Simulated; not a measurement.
# Zn2K2Sb2, r2SCAN: a self-consistent calculation at fixed positions

Program: an electronic-structure code (development build), plane waves with its own PAW datasets. The cell is a known structure type with other elements put in, at an estimated volume. It was generated, and needn't be a real material.

## Input

Lengths are in Å, energies in eV and positions fractional. Keys for the starting density, mixing and convergence are left out.

```yaml
crystal:
  lattice:
    - [4.841893, 0.0, 0.0]
    - [0.0, 4.841893, 0.0]
    - [0.0, 0.0, 8.252952]
  atoms:
    - { symbol: Zn, position: [0.0, 0.0, 0.0] }
    - { symbol: Zn, position: [0.5, 0.5, 0.0] }
    - { symbol: K, position: [0.5, 0.0, 0.6456] }
    - { symbol: K, position: [0.0, 0.5, 0.3544] }
    - { symbol: Sb, position: [0.5, 0.0, 0.2001] }
    - { symbol: Sb, position: [0.0, 0.5, 0.7999] }
kpoints:
  mp_grid: { grid: [4, 4, 2], shift: [0.0, 0.0, 0.0] }
magnetization:
  spin_polarized: false
scf:
  occupations: { method: fermi_dirac }
  lower_state_search: "off"
hamiltonian:
  pseudopotentials: { kind: paw }
  xc: r2scan
basis:
  ecutwfc: 500
```

## Result

- Free energy: -22736.9798 eV per cell, -3789.4966 eV per atom (its zero depends on the PAW datasets)
- Energy extrapolated to zero smearing: -22736.9639 eV per cell
- Valence electrons: 72
- k-points at the start of the run: 12
- Spin: not polarised

Electrons near each atom are the smooth valence density's integral over a sphere (radii in Å: Zn 1.40, K 1.40, Sb 1.40). The spheres may overlap, only waves up to 11 Å⁻¹ are summed, and the values aren't ionic charges.

| Atom | Electrons |
|---|---|
| Zn 1 | 10.92 |
| Zn 2 | 10.92 |
| K 3 | 7.84 |
| K 4 | 7.84 |
| Sb 5 | 13.07 |
| Sb 6 | 13.07 |

Long-wave Fourier components of the smooth valence density, as the integral over the cell of the density times exp(-iG·r), in electrons:

| h k l | d, Å | Re | Im |
|---|---|---|---|
| 0 0 1 | 8.253 | 21.4 | 0.00 |
| 0 1 1 | 4.176 | 0.00 | -11.3 |
| 0 1 -1 | 4.176 | 0.00 | 11.3 |
| 1 0 1 | 4.176 | 0.00 | 11.3 |
| 1 0 -1 | 4.176 | 0.00 | -11.3 |
| 0 0 2 | 4.127 | -2.00 | 0.00 |
| 1 1 0 | 3.424 | -13.0 | 0.00 |
| 1 -1 0 | 3.424 | -13.0 | 0.00 |
| 1 1 1 | 3.162 | 18.1 | 0.00 |
| 1 1 -1 | 3.162 | 18.1 | 0.00 |
| 1 -1 1 | 3.162 | 18.1 | 0.00 |
| 1 -1 -1 | 3.162 | 18.1 | 0.00 |
| 0 1 2 | 3.141 | 0.00 | -20.9 |
| 0 1 -2 | 3.141 | 0.00 | 20.9 |

This state isn't known to be the ground state.
